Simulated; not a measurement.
# Fe2I4, PBE: a self-consistent calculation at fixed positions

Program: an electronic-structure code (development build), plane waves with its own PAW datasets. The cell is strained, with displaced atoms. It was generated, and needn't be a real material.

## Input

Lengths are in Å, energies in eV and positions fractional. Keys for the starting density, mixing and convergence are left out.

```yaml
crystal:
  lattice:
    - [5.857593, 3.340856, 0.01793]
    - [-2.00104, 3.424875, 0.006782]
    - [0.009313, 0.018461, 6.68452]
  atoms:
    - { symbol: Fe, position: [0.999558, 0.995751, 0.00368] }
    - { symbol: Fe, position: [0.502363, 0.494448, 0.004403] }
    - { symbol: I, position: [0.175914, 0.480049, 0.252138] }
    - { symbol: I, position: [0.672275, 0.98734, 0.25667] }
    - { symbol: I, position: [0.340302, 0.998272, 0.746117] }
    - { symbol: I, position: [0.834812, 0.512619, 0.738063] }
kpoints:
  mp_grid: { grid: [3, 5, 3], shift: [0.5, 0.5, 0.5] }
magnetization:
  spin_polarized: false
scf:
  occupations: { method: fermi_dirac }
  lower_state_search: "off"
hamiltonian:
  pseudopotentials: { kind: paw }
  xc: pbe
basis:
  ecutwfc: 420
```

## Result

- Free energy: -39010.6956 eV per cell, -6501.7826 eV per atom (its zero depends on the PAW datasets)
- Energy extrapolated to zero smearing: -39010.5564 eV per cell
- Valence electrons: 100
- k-points at the start of the run: 23
- Spin: not polarised

Electrons near each atom are the smooth valence density's integral over a sphere (radii in Å: Fe 1.40, I 1.40). The spheres may overlap, only waves up to 11 Å⁻¹ are summed, and the values aren't ionic charges.

| Atom | Electrons |
|---|---|
| Fe 1 | 15.17 |
| Fe 2 | 15.20 |
| I 3 | 15.05 |
| I 4 | 15.05 |
| I 5 | 15.05 |
| I 6 | 15.05 |

Long-wave Fourier components of the smooth valence density, as its integral over the cell times exp(-iG·r), in electrons:

| h k l | d, Å | Re | Im |
|---|---|---|---|
| 1 0 0 | 6.743 | -0.75 | 0.38 |
| 0 0 1 | 6.684 | 27.3 | -0.76 |
| 1 0 1 | 4.760 | -0.52 | -0.77 |
| 1 0 -1 | 4.735 | 0.20 | -0.61 |
| 0 1 0 | 3.966 | 0.10 | 0.44 |
| 1 -1 0 | 3.434 | 5.20 | 0.49 |
| 0 1 1 | 3.416 | -1.28 | -0.12 |
| 0 1 -1 | 3.406 | 1.76 | -0.25 |
| 1 1 0 | 3.403 | -0.15 | 0.67 |
| 2 0 0 | 3.372 | 1.40 | 1.38 |
| 0 0 2 | 3.342 | -19.7 | -2.23 |
| 1 -1 -1 | 3.055 | -13.1 | 2.73 |
| 1 -1 1 | 3.054 | 60.4 | -3.65 |
| 1 1 1 | 3.040 | 57.8 | 0.27 |

This state isn't known to be the ground state.
